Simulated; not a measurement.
# NaBa2ReO6, r2SCAN: a self-consistent calculation at fixed positions

Program: an electronic-structure code (development build), plane waves with its own PAW datasets. The cell is strained, with displaced atoms. It was generated, and needn't be a real material. It carries a charge of +1 e.

## Input

Lengths are in Å, energies in eV and positions fractional. Keys for the starting density, mixing and convergence are left out.

```yaml
crystal:
  lattice:
    - [-0.057423, 4.220294, 4.221591]
    - [4.105185, 0.019074, 4.145095]
    - [4.113131, 4.151744, 0.011128]
  atoms:
    - { symbol: Na, position: [0.498918, 0.495352, 0.493939] }
    - { symbol: Ba, position: [0.251865, 0.250294, 0.253829] }
    - { symbol: Ba, position: [0.748572, 0.750633, 0.743926] }
    - { symbol: Re, position: [0.978617, 0.008726, 0.025297] }
    - { symbol: O, position: [0.777161, 0.245557, 0.233152] }
    - { symbol: O, position: [0.234892, 0.774658, 0.217062] }
    - { symbol: O, position: [0.232155, 0.780191, 0.765328] }
    - { symbol: O, position: [0.775574, 0.23339, 0.775859] }
    - { symbol: O, position: [0.214223, 0.231297, 0.772266] }
    - { symbol: O, position: [0.777279, 0.771237, 0.224619] }
kpoints:
  mp_grid: { grid: [4, 4, 4], shift: [0.0, 0.5, 0.5] }
magnetization:
  spin_polarized: false
scf:
  occupations: { method: fermi_dirac, width: 0.0186 }
  lower_state_search: "off"
hamiltonian:
  pseudopotentials: { kind: paw }
  xc: r2scan
total_charge: 1
basis:
  ecutwfc: 500
```

## Result

- Free energy: -27727.4118 eV per cell, -2772.7412 eV per atom (its zero depends on the PAW datasets)
- Energy extrapolated to zero smearing: -27727.4050 eV per cell
- Valence electrons: 79
- k-points at the start of the run: 32
- Spin: not polarised

Electrons near each atom are the smooth valence density's integral over a sphere (radii in Å: Na 1.40, Ba 1.40, Re 1.40, O 0.95). The spheres may overlap, only waves up to 11 Å⁻¹ are summed, and the values aren't ionic charges.

| Atom | Electrons |
|---|---|
| Na 1 | 8.62 |
| Ba 2 | 7.29 |
| Ba 3 | 7.29 |
| Re 4 | 14.81 |
| O 5 | 5.72 |
| O 6 | 5.68 |
| O 7 | 5.57 |
| O 8 | 5.68 |
| O 9 | 5.65 |
| O 10 | 5.72 |

Long-wave Fourier components of the smooth valence density, as the integral over the cell of the density times exp(-iG·r), in electrons:

| h k l | d, Å | Re | Im |
|---|---|---|---|
| 1 0 0 | 4.886 | 8.30 | 1.40 |
| 1 1 1 | 4.797 | 8.46 | -1.54 |
| 0 0 1 | 4.780 | 7.55 | -1.96 |
| 0 1 0 | 4.768 | 7.28 | -0.98 |
| 1 1 0 | 4.177 | 17.9 | -0.82 |
| 1 0 1 | 4.176 | 17.9 | 0.25 |
| 0 1 1 | 4.137 | 17.5 | -0.96 |
| 2 1 1 | 2.984 | 13.3 | -0.09 |
| 1 0 -1 | 2.962 | 12.7 | 1.69 |
| 1 -1 0 | 2.956 | 12.6 | 1.28 |
| 0 1 -1 | 2.923 | 12.7 | 0.48 |
| 1 1 2 | 2.922 | 12.5 | 0.30 |
| 1 2 1 | 2.917 | 12.5 | 0.54 |
| 2 1 0 | 2.545 | -1.33 | 0.72 |

This state isn't known to be the ground state.
